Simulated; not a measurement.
# Fe4As4S4, r2SCAN: a self-consistent calculation at fixed positions

Program: an electronic-structure code (development build), plane waves with its own PAW datasets. The cell is a slab in vacuum. It was generated, and needn't be a real material.

## Input

Lengths are in Å, energies in eV and positions fractional. Keys for the starting density, mixing and convergence are left out.

```yaml
crystal:
  lattice:
    - [8.026583, 0.0, 0.0]
    - [-1.601692, 5.463192, 0.0]
    - [0.0, 0.0, 12.170103]
  atoms:
    - { symbol: Fe, position: [0.148675, 0.195544, 0.110217] }
    - { symbol: Fe, position: [0.395058, 0.578935, 0.266241] }
    - { symbol: Fe, position: [0.900222, 0.579814, 0.279921] }
    - { symbol: Fe, position: [0.669991, 0.232496, 0.13417] }
    - { symbol: As, position: [0.187382, 0.762572, 0.065952] }
    - { symbol: As, position: [0.881833, 0.127079, 0.032175] }
    - { symbol: As, position: [0.035324, 0.00805, 0.263094] }
    - { symbol: As, position: [0.55453, 0.754661, 0.110155] }
    - { symbol: S, position: [0.430467, 0.209276, 0.199605] }
    - { symbol: S, position: [0.172576, 0.581113, 0.181965] }
    - { symbol: S, position: [0.798032, 0.598931, 0.093967] }
    - { symbol: S, position: [0.800254, 0.175334, 0.290644] }
kpoints:
  mp_grid: { grid: [3, 4, 1], shift: [0.0, 0.0, 0.0] }
magnetization:
  spin_polarized: false
scf:
  occupations: { method: fermi_dirac }
  lower_state_search: "off"
hamiltonian:
  pseudopotentials: { kind: paw }
  xc: r2scan
basis:
  ecutwfc: 500
```

## Result

- Free energy: -41013.9464 eV per cell, -3417.8289 eV per atom (its zero depends on the PAW datasets)
- Energy extrapolated to zero smearing: -41013.7225 eV per cell
- Valence electrons: 148
- k-points at the start of the run: 7
- Spin: not polarised

Electrons near each atom are the smooth valence density's integral over a sphere (radii in Å: Fe 1.40, As 1.40, S 1.32). The spheres may overlap, only waves up to 11 Å⁻¹ are summed, and the values aren't ionic charges.

| Atom | Electrons |
|---|---|
| Fe 1 | 15.95 |
| Fe 2 | 15.77 |
| Fe 3 | 15.60 |
| Fe 4 | 16.43 |
| As 5 | 14.82 |
| As 6 | 14.01 |
| As 7 | 14.18 |
| As 8 | 13.99 |
| S 9 | 5.49 |
| S 10 | 6.63 |
| S 11 | 5.44 |
| S 12 | 5.43 |

Long-wave Fourier components of the smooth valence density, as its integral over the cell times exp(-iG·r), in electrons:

| h k l | d, Å | Re | Im |
|---|---|---|---|
| 0 0 1 | 12.170 | 63.0 | -104 |
| 1 0 0 | 7.702 | 19.0 | 2.11 |
| 1 0 1 | 6.508 | 4.55 | -9.41 |
| 1 0 -1 | 6.508 | 5.39 | 10.0 |
| 0 0 2 | 6.085 | -25.8 | -55.4 |
| 0 1 0 | 5.463 | 0.59 | -1.85 |
| 1 -1 0 | 5.199 | 0.83 | 12.8 |
| 0 1 1 | 4.984 | 12.6 | 1.43 |
| 0 1 -1 | 4.984 | 11.7 | -13.3 |
| 1 -1 1 | 4.781 | -1.65 | 8.33 |
| 1 -1 -1 | 4.781 | -8.34 | 16.8 |
| 1 0 2 | 4.775 | -1.75 | 9.91 |
| 1 0 -2 | 4.775 | 4.17 | -4.39 |
| 0 1 2 | 4.065 | 9.40 | -13.0 |

This state isn't known to be the ground state.
